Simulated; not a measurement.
# Tb3Mg3Tl3, PBE: a self-consistent calculation at fixed positions

Program: an electronic-structure code (development build), plane waves with its own PAW datasets. The cell is a known structure type with other elements put in, then strained and with its atoms displaced. It was generated, and needn't be a real material.

## Input

Lengths are in Å, energies in eV and positions fractional. Keys for the starting density, mixing and convergence are left out.

```yaml
crystal:
  lattice:
    - [7.628198, 0.127539, -0.094323]
    - [-3.703647, 6.816931, 0.149861]
    - [-0.057688, 0.072528, 4.717469]
  atoms:
    - { symbol: Tb, position: [0.417289, 0.998887, 0.002837] }
    - { symbol: Tb, position: [0.592301, 0.595992, 0.997521] }
    - { symbol: Tb, position: [0.997729, 0.420294, 0.004076] }
    - { symbol: Mg, position: [0.744679, 0.980653, 0.507758] }
    - { symbol: Mg, position: [0.2582, 0.244692, 0.48153] }
    - { symbol: Mg, position: [0.008027, 0.75908, 0.465481] }
    - { symbol: Tl, position: [0.99237, 0.002224, 0.991761] }
    - { symbol: Tl, position: [0.676482, 0.325905, 0.492903] }
    - { symbol: Tl, position: [0.32465, 0.662632, 0.503031] }
kpoints:
  mp_grid: { grid: [3, 3, 4], shift: [0.0, 0.0, 0.5] }
magnetization:
  spin_polarized: false
scf:
  occupations: { method: fermi_dirac }
  lower_state_search: "off"
hamiltonian:
  pseudopotentials: { kind: paw }
  xc: pbe
basis:
  ecutwfc: 420
```

## Result

- Free energy: -69922.9173 eV per cell, -7769.2130 eV per atom (its zero depends on the PAW datasets)
- Energy extrapolated to zero smearing: -69921.5864 eV per cell
- Valence electrons: 126
- k-points at the start of the run: 18
- Spin: not polarised

Electrons near each atom are the smooth valence density's integral over a sphere (radii in Å: Tb 1.40, Mg 1.40, Tl 1.40). The spheres may overlap, only waves up to 11 Å⁻¹ are summed, and the values aren't ionic charges.

| Atom | Electrons |
|---|---|
| Tb 1 | 16.78 |
| Tb 2 | 16.79 |
| Tb 3 | 16.79 |
| Mg 4 | 8.92 |
| Mg 5 | 8.85 |
| Mg 6 | 8.91 |
| Tl 7 | 11.44 |
| Tl 8 | 11.43 |
| Tl 9 | 11.45 |

Long-wave Fourier components of the smooth valence density, as its integral over the cell times exp(-iG·r), in electrons:

| h k l | d, Å | Re | Im |
|---|---|---|---|
| 0 1 0 | 6.875 | -1.75 | 2.14 |
| 1 0 0 | 6.764 | -2.41 | 1.24 |
| 1 -1 0 | 6.575 | -4.11 | 0.39 |
| 0 0 1 | 4.715 | 10.3 | -2.54 |
| 1 1 0 | 3.987 | -0.38 | -9.96 |
| 0 1 1 | 3.946 | -0.73 | 1.36 |
| 1 -1 -1 | 3.900 | 2.26 | 0.21 |
| 1 0 -1 | 3.881 | 1.06 | 3.06 |
| 1 -2 0 | 3.872 | 5.36 | -11.8 |
| 1 0 1 | 3.855 | -1.25 | 0.20 |
| 0 1 -1 | 3.833 | -0.81 | -0.04 |
| 2 -1 0 | 3.812 | -0.11 | 10.1 |
| 1 -1 1 | 3.767 | -3.14 | 1.10 |
| 0 2 0 | 3.438 | 16.2 | 0.35 |

This state isn't known to be the ground state.
